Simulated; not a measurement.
# Tl2Cd2Bi2Se4, PBE: a self-consistent calculation at fixed positions

Program: an electronic-structure code (development build), plane waves with its own PAW datasets. The cell is a known structure type with other elements put in, at an estimated volume. It was generated, and needn't be a real material.

## Input

Lengths are in Å, energies in eV and positions fractional. Keys for the starting density, mixing and convergence are left out.

```yaml
crystal:
  lattice:
    - [0.0, 4.075726, 0.0]
    - [6.640069, -2.037863, 0.0]
    - [0.152208, 0.0, -9.909109]
  atoms:
    - { symbol: Tl, position: [0.28679, 0.57358, 0.31286] }
    - { symbol: Tl, position: [0.71321, 0.42642, 0.68714] }
    - { symbol: Cd, position: [0.0, 0.0, 0.5] }
    - { symbol: Cd, position: [0.0, 0.0, 0.0] }
    - { symbol: Bi, position: [0.36088, 0.72176, 0.9234] }
    - { symbol: Bi, position: [0.63912, 0.27824, 0.0766] }
    - { symbol: Se, position: [0.92128, 0.84256, 0.25835] }
    - { symbol: Se, position: [0.07872, 0.15744, 0.74165] }
    - { symbol: Se, position: [0.35803, 0.71606, 0.55798] }
    - { symbol: Se, position: [0.64197, 0.28394, 0.44202] }
kpoints:
  mp_grid: { grid: [5, 3, 2], shift: [0.5, 0.5, 0.5] }
magnetization:
  spin_polarized: false
scf:
  occupations: { method: fermi_dirac, width: 0.0168 }
  lower_state_search: "off"
hamiltonian:
  pseudopotentials: { kind: paw }
  xc: pbe
basis:
  ecutwfc: 420
```

## Result

- Free energy: -86065.6454 eV per cell, -8606.5645 eV per atom (its zero depends on the PAW datasets)
- Energy extrapolated to zero smearing: -86065.6422 eV per cell
- Valence electrons: 160
- k-points at the start of the run: 15
- Spin: not polarised

Electrons near each atom are the smooth valence density's integral over a sphere (radii in Å: Tl 1.40, Cd 1.40, Bi 1.40, Se 1.40). The spheres may overlap, only waves up to 11 Å⁻¹ are summed, and the values aren't ionic charges.

| Atom | Electrons |
|---|---|
| Tl 1 | 11.29 |
| Tl 2 | 11.29 |
| Cd 3 | 18.73 |
| Cd 4 | 18.89 |
| Bi 5 | 12.71 |
| Bi 6 | 12.71 |
| Se 7 | 14.99 |
| Se 8 | 14.99 |
| Se 9 | 14.98 |
| Se 10 | 14.98 |

Long-wave Fourier components of the smooth valence density, as its integral over the cell times exp(-iG·r), in electrons:

| h k l | d, Å | Re | Im |
|---|---|---|---|
| 0 0 1 | 9.909 | -14.9 | 0.00 |
| 0 1 0 | 6.639 | 21.7 | 0.00 |
| 0 1 1 | 5.555 | 19.6 | 0.00 |
| 0 1 -1 | 5.477 | -3.11 | 0.00 |
| 0 0 2 | 4.955 | 26.1 | 0.00 |
| 0 1 2 | 4.000 | 15.1 | 0.00 |
| 0 1 -2 | 3.942 | 29.9 | 0.00 |
| 1 0 0 | 3.896 | 20.7 | 0.00 |
| 1 -1 0 | 3.896 | 20.7 | 0.00 |
| 1 0 1 | 3.632 | 14.0 | 0.00 |
| 1 -1 -1 | 3.632 | 14.0 | 0.00 |
| 1 0 -1 | 3.620 | -6.14 | 0.00 |
| 1 -1 1 | 3.620 | -6.15 | 0.00 |
| 0 2 0 | 3.320 | -8.64 | 0.00 |

This state isn't known to be the ground state.
